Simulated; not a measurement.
# Cd4P5Hg2, r2SCAN: a self-consistent calculation at fixed positions

Program: an electronic-structure code (development build), plane waves with its own PAW datasets. The cell is a crystal's, with a point defect. It was generated, and needn't be a real material.

## Input

Lengths are in Å, energies in eV and positions fractional. Keys for the starting density, mixing and convergence are left out.

```yaml
crystal:
  lattice:
    - [3.950619, 4.457982, 0.012822]
    - [3.967813, -4.473166, -0.023022]
    - [1.238083, -0.030798, -7.114887]
  atoms:
    - { symbol: Cd, position: [0.160139, 0.842847, 0.010073] }
    - { symbol: Cd, position: [0.866308, 0.132963, 0.507938] }
    - { symbol: Cd, position: [0.677079, 0.370669, 0.938862] }
    - { symbol: Cd, position: [0.359021, 0.629657, 0.432428] }
    - { symbol: P, position: [0.181349, 0.095401, 0.672326] }
    - { symbol: P, position: [0.077495, 0.184495, 0.179698] }
    - { symbol: P, position: [0.022299, 0.446953, 0.95244] }
    - { symbol: P, position: [0.379911, 0.345244, 0.248416] }
    - { symbol: P, position: [0.324566, 0.420704, 0.756221] }
    - { symbol: Hg, position: [0.591234, 0.861157, 0.949296] }
    - { symbol: Hg, position: [0.850871, 0.620837, 0.455425] }
kpoints:
  mp_grid: { grid: [3, 3, 3], shift: [0.0, 0.5, 0.5] }
magnetization:
  spin_polarized: false
scf:
  occupations: { method: cold, width: 0.1719 }
  lower_state_search: "off"
hamiltonian:
  pseudopotentials: { kind: paw }
  xc: r2scan
basis:
  ecutwfc: 500
```

## Result

- Free energy: -64520.1910 eV per cell, -5865.4719 eV per atom (its zero depends on the PAW datasets)
- Energy extrapolated to zero smearing: -64520.1855 eV per cell
- Valence electrons: 145
- k-points at the start of the run: 14
- Spin: not polarised

Electrons near each atom are the smooth valence density's integral over a sphere (radii in Å: Cd 1.40, P 1.39, Hg 1.40). The spheres may overlap, only waves up to 11 Å⁻¹ are summed, and the values aren't ionic charges.

| Atom | Electrons |
|---|---|
| Cd 1 | 18.89 |
| Cd 2 | 18.83 |
| Cd 3 | 19.11 |
| Cd 4 | 18.89 |
| P 5 | 4.57 |
| P 6 | 4.90 |
| P 7 | 5.27 |
| P 8 | 4.79 |
| P 9 | 4.78 |
| Hg 10 | 18.62 |
| Hg 11 | 18.56 |

Long-wave Fourier components of the smooth valence density, as its integral over the cell times exp(-iG·r), in electrons:

| h k l | d, Å | Re | Im |
|---|---|---|---|
| 0 0 1 | 7.113 | 4.03 | 0.86 |
| 0 1 0 | 5.882 | -8.51 | 15.1 |
| 1 0 0 | 5.868 | 2.14 | 12.0 |
| 0 1 1 | 4.868 | 23.7 | 9.94 |
| 1 0 1 | 4.832 | -27.7 | -9.75 |
| 1 -1 0 | 4.465 | -8.20 | 5.04 |
| 1 0 -1 | 4.272 | -8.20 | -0.05 |
| 0 1 -1 | 4.258 | 6.73 | -2.58 |
| 1 1 0 | 3.900 | 28.6 | -11.3 |
| 1 -1 -1 | 3.796 | -15.3 | -23.0 |
| 1 -1 1 | 3.768 | -11.9 | -28.8 |
| 1 1 1 | 3.699 | 0.97 | -9.29 |
| 0 0 2 | 3.557 | 67.6 | 31.7 |
| 0 1 2 | 3.244 | -10.7 | 1.49 |

This state isn't known to be the ground state.
